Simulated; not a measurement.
# Sb2Be2Zr2LuBi2O4Br, r2SCAN: a self-consistent calculation at fixed positions

Program: an electronic-structure code (development build), plane waves with its own PAW datasets. The cell is a stack of two films. It was generated, and needn't be a real material.

## Input

Lengths are in Å, energies in eV and positions fractional. Keys for the starting density, mixing and convergence are left out.

```yaml
crystal:
  lattice:
    - [9.042844, -0.160779, -0.069469]
    - [-0.069595, 4.017388, -0.021335]
    - [-0.059838, -0.042455, 8.016111]
  atoms:
    - { symbol: Sb, position: [0.866077, 0.80594, 0.395975] }
    - { symbol: Sb, position: [0.360317, 0.274164, 0.20783] }
    - { symbol: Be, position: [0.364258, 0.811546, 0.36838] }
    - { symbol: Be, position: [0.854216, 0.295338, 0.227862] }
    - { symbol: Zr, position: [0.62009, 0.723635, 0.057629] }
    - { symbol: Zr, position: [0.129207, 0.724976, 0.086421] }
    - { symbol: Lu, position: [0.182528, 0.692439, 0.590751] }
    - { symbol: Bi, position: [0.930782, 0.231582, 0.817178] }
    - { symbol: Bi, position: [0.490961, 0.172067, 0.805194] }
    - { symbol: O, position: [0.061315, 0.236351, 0.566977] }
    - { symbol: O, position: [0.041425, 0.753101, 0.832635] }
    - { symbol: O, position: [0.324995, 0.162504, 0.578212] }
    - { symbol: O, position: [0.342691, 0.681438, 0.811034] }
    - { symbol: Br, position: [0.693898, 0.72929, 0.57698] }
kpoints:
  mp_grid: { grid: [2, 5, 3], shift: [0.5, 0.5, 0.0] }
magnetization:
  spin_polarized: false
scf:
  occupations: { method: gaussian, width: 0.0546 }
  lower_state_search: "off"
hamiltonian:
  pseudopotentials: { kind: paw }
  xc: r2scan
basis:
  ecutwfc: 500
```

## Result

- Free energy: -66203.4431 eV per cell, -4728.8174 eV per atom (its zero depends on the PAW datasets)
- Energy extrapolated to zero smearing: -66203.4382 eV per cell
- Valence electrons: 144
- k-points at the start of the run: 15
- Spin: not polarised

Electrons near each atom are the smooth valence density's integral over a sphere (radii in Å: Sb 1.40, Be 1.31, Zr 1.40, Lu 1.40, Bi 1.40, O 0.95, Br 1.40). The spheres may overlap, only waves up to 11 Å⁻¹ are summed, and the values aren't ionic charges.

| Atom | Electrons |
|---|---|
| Sb 1 | 13.48 |
| Sb 2 | 13.25 |
| Be 3 | 1.80 |
| Be 4 | 1.66 |
| Zr 5 | 9.77 |
| Zr 6 | 9.72 |
| Lu 7 | 23.01 |
| Bi 8 | 12.74 |
| Bi 9 | 12.71 |
| O 10 | 5.66 |
| O 11 | 5.73 |
| O 12 | 5.58 |
| O 13 | 5.58 |
| Br 14 | 6.41 |

Long-wave Fourier components of the smooth valence density, as its integral over the cell times exp(-iG·r), in electrons:

| h k l | d, Å | Re | Im |
|---|---|---|---|
| 1 0 0 | 9.038 | 11.3 | -25.2 |
| 0 0 1 | 8.015 | -9.61 | 22.1 |
| 1 0 -1 | 6.043 | -24.5 | 2.28 |
| 1 0 1 | 5.951 | -7.00 | 16.2 |
| 2 0 0 | 4.519 | -0.10 | 2.22 |
| 0 1 0 | 4.015 | -0.91 | 18.0 |
| 0 0 2 | 4.008 | -2.08 | -13.9 |
| 2 0 -1 | 3.963 | 10.7 | -13.2 |
| 2 0 1 | 3.911 | 31.2 | 10.5 |
| 1 -1 0 | 3.718 | -4.65 | -8.55 |
| 1 0 -2 | 3.685 | 39.5 | -1.41 |
| 1 0 2 | 3.643 | -17.4 | 5.31 |
| 1 1 0 | 3.623 | -0.31 | 25.4 |
| 0 1 -1 | 3.606 | -3.12 | -12.1 |

This state isn't known to be the ground state.
